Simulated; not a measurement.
# Y3Sb3Mg3, PBE with spin-orbit coupling: a self-consistent calculation at fixed positions

Program: an electronic-structure code (development build), plane waves with its own PAW datasets. The cell is a known structure type with other elements put in, then strained and with its atoms displaced. It was generated, and needn't be a real material.

## Input

Lengths are in Å, energies in eV and positions fractional. Keys for the starting density, mixing and convergence are left out.

```yaml
crystal:
  lattice:
    - [3.837343, 6.565939, -0.02391]
    - [-3.827884, 6.560478, 0.043262]
    - [-0.04085, 0.006795, 4.658403]
  atoms:
    - { symbol: "Y", position: [0.573457, 0.429905, 0.484867] }
    - { symbol: "Y", position: [0.425517, 0.998747, 0.50271] }
    - { symbol: "Y", position: [0.004947, 0.578729, 0.512214] }
    - { symbol: Sb, position: [0.336237, 0.335436, 0.985168] }
    - { symbol: Sb, position: [0.667034, 0.655151, 0.987723] }
    - { symbol: Sb, position: [0.006776, 0.996187, 0.501819] }
    - { symbol: Mg, position: [0.24091, 0.749822, 0.983286] }
    - { symbol: Mg, position: [0.752731, 0.00921, 0.005852] }
    - { symbol: Mg, position: [0.00649, 0.24077, 0.989722] }
kpoints:
  mp_grid: { grid: [3, 3, 4], shift: [0.0, 0.0, 0.0] }
magnetization:
  noncollinear: true
  spin_orbit: true
scf:
  occupations: { method: fermi_dirac, width: 0.1027 }
hamiltonian:
  pseudopotentials: { kind: paw_fr }
  xc: pbe
basis:
  ecutwfc: 420
```

## Result

- Free energy: -36785.5059 eV per cell, -4087.2784 eV per atom (its zero depends on the PAW datasets)
- Energy extrapolated to zero smearing: -36785.3819 eV per cell
- Valence electrons: 108
- k-points at the start of the run: 19
- Spin: spinor wavefunctions, with every site's spin moment under 0.01 μB

Electrons near each atom are the smooth valence density's integral over a sphere (radii in Å: Y 1.40, Sb 1.40, Mg 1.40). The spheres may overlap, only waves up to 11 Å⁻¹ are summed, and the values aren't ionic charges.

| Atom | Electrons |
|---|---|
| Y 1 | 8.84 |
| Y 2 | 8.82 |
| Y 3 | 8.83 |
| Sb 4 | 13.25 |
| Sb 5 | 13.22 |
| Sb 6 | 13.19 |
| Mg 7 | 8.96 |
| Mg 8 | 8.92 |
| Mg 9 | 8.94 |

Long-wave Fourier components of the smooth valence density, as its integral over the cell times exp(-iG·r), in electrons:

| h k l | d, Å | Re | Im |
|---|---|---|---|
| 1 0 0 | 6.623 | 2.35 | -1.13 |
| 0 1 0 | 6.614 | 1.44 | -0.09 |
| 1 1 0 | 6.563 | 4.22 | 0.23 |
| 0 0 1 | 4.658 | 13.7 | 3.27 |
| 0 1 1 | 3.838 | -9.23 | -2.30 |
| 1 0 -1 | 3.835 | -9.36 | -0.17 |
| 1 -1 0 | 3.832 | 16.7 | 2.41 |
| 1 1 1 | 3.804 | -6.32 | -0.79 |
| 2 1 0 | 3.802 | 17.0 | -3.32 |
| 1 2 0 | 3.797 | 15.9 | 4.59 |
| 1 1 -1 | 3.793 | -7.10 | 1.37 |
| 1 0 1 | 3.786 | -6.04 | 1.30 |
| 0 1 -1 | 3.779 | -7.79 | -0.54 |
| 2 0 0 | 3.312 | 5.55 | -2.15 |

This state isn't known to be the ground state.
